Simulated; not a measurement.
# Ag3TlCl4, r2SCAN: a self-consistent calculation at fixed positions

Program: an electronic-structure code (development build), plane waves with its own PAW datasets. The cell is a crystal's, with a point defect. It was generated, and needn't be a real material.

## Input

Lengths are in Å, energies in eV and positions fractional. Keys for the starting density, mixing and convergence are left out.

```yaml
crystal:
  lattice:
    - [-2.531054, 2.776202, 5.557743]
    - [3.081509, -2.690524, 5.790132]
    - [2.854243, 2.781324, 0.159033]
  atoms:
    - { symbol: Ag, position: [0.004073, 0.004531, 0.015291] }
    - { symbol: Ag, position: [0.997907, 0.519231, 0.475685] }
    - { symbol: Ag, position: [0.459402, 0.016259, 0.505709] }
    - { symbol: Tl, position: [0.493334, 0.530823, 0.012394] }
    - { symbol: Cl, position: [0.233154, 0.245907, 0.998557] }
    - { symbol: Cl, position: [0.258668, 0.7535, 0.493362] }
    - { symbol: Cl, position: [0.756532, 0.246386, 0.538902] }
    - { symbol: Cl, position: [0.72882, 0.77681, 0.991947] }
kpoints:
  mp_grid: { grid: [3, 3, 5], shift: [0.0, 0.0, 0.0] }
magnetization:
  spin_polarized: false
scf:
  occupations: { method: fermi_dirac }
  lower_state_search: "off"
hamiltonian:
  pseudopotentials: { kind: paw }
  xc: r2scan
basis:
  ecutwfc: 500
```

## Result

- Free energy: -38609.4745 eV per cell, -4826.1843 eV per atom (its zero depends on the PAW datasets)
- Energy extrapolated to zero smearing: -38609.4742 eV per cell
- Valence electrons: 98
- k-points at the start of the run: 23
- Spin: not polarised

Electrons near each atom are the smooth valence density's integral over a sphere (radii in Å: Ag 1.40, Tl 1.40, Cl 1.28). The spheres may overlap, only waves up to 11 Å⁻¹ are summed, and the values aren't ionic charges.

| Atom | Electrons |
|---|---|
| Ag 1 | 17.88 |
| Ag 2 | 17.80 |
| Ag 3 | 17.87 |
| Tl 4 | 11.33 |
| Cl 5 | 6.24 |
| Cl 6 | 6.30 |
| Cl 7 | 6.23 |
| Cl 8 | 6.23 |

Long-wave Fourier components of the smooth valence density, as its integral over the cell times exp(-iG·r), in electrons:

| h k l | d, Å | Re | Im |
|---|---|---|---|
| 0 1 0 | 6.612 | 7.83 | 1.81 |
| 1 0 0 | 6.268 | 6.43 | -4.94 |
| 1 1 0 | 5.653 | -5.84 | -4.34 |
| 0 0 1 | 3.975 | -5.75 | -2.59 |
| 1 -1 0 | 3.911 | -5.37 | -2.84 |
| 0 1 1 | 3.509 | 7.88 | 2.67 |
| 1 2 0 | 3.474 | 4.90 | -2.36 |
| 1 0 1 | 3.396 | 4.26 | -0.56 |
| 1 1 1 | 3.378 | 32.2 | -1.01 |
| 2 1 0 | 3.322 | 3.98 | 6.33 |
| 1 0 -1 | 3.319 | 6.69 | 5.86 |
| 0 1 -1 | 3.313 | 5.01 | -1.19 |
| 0 2 0 | 3.306 | 31.2 | -8.48 |
| 1 1 -1 | 3.138 | 31.1 | -1.42 |

This state isn't known to be the ground state.
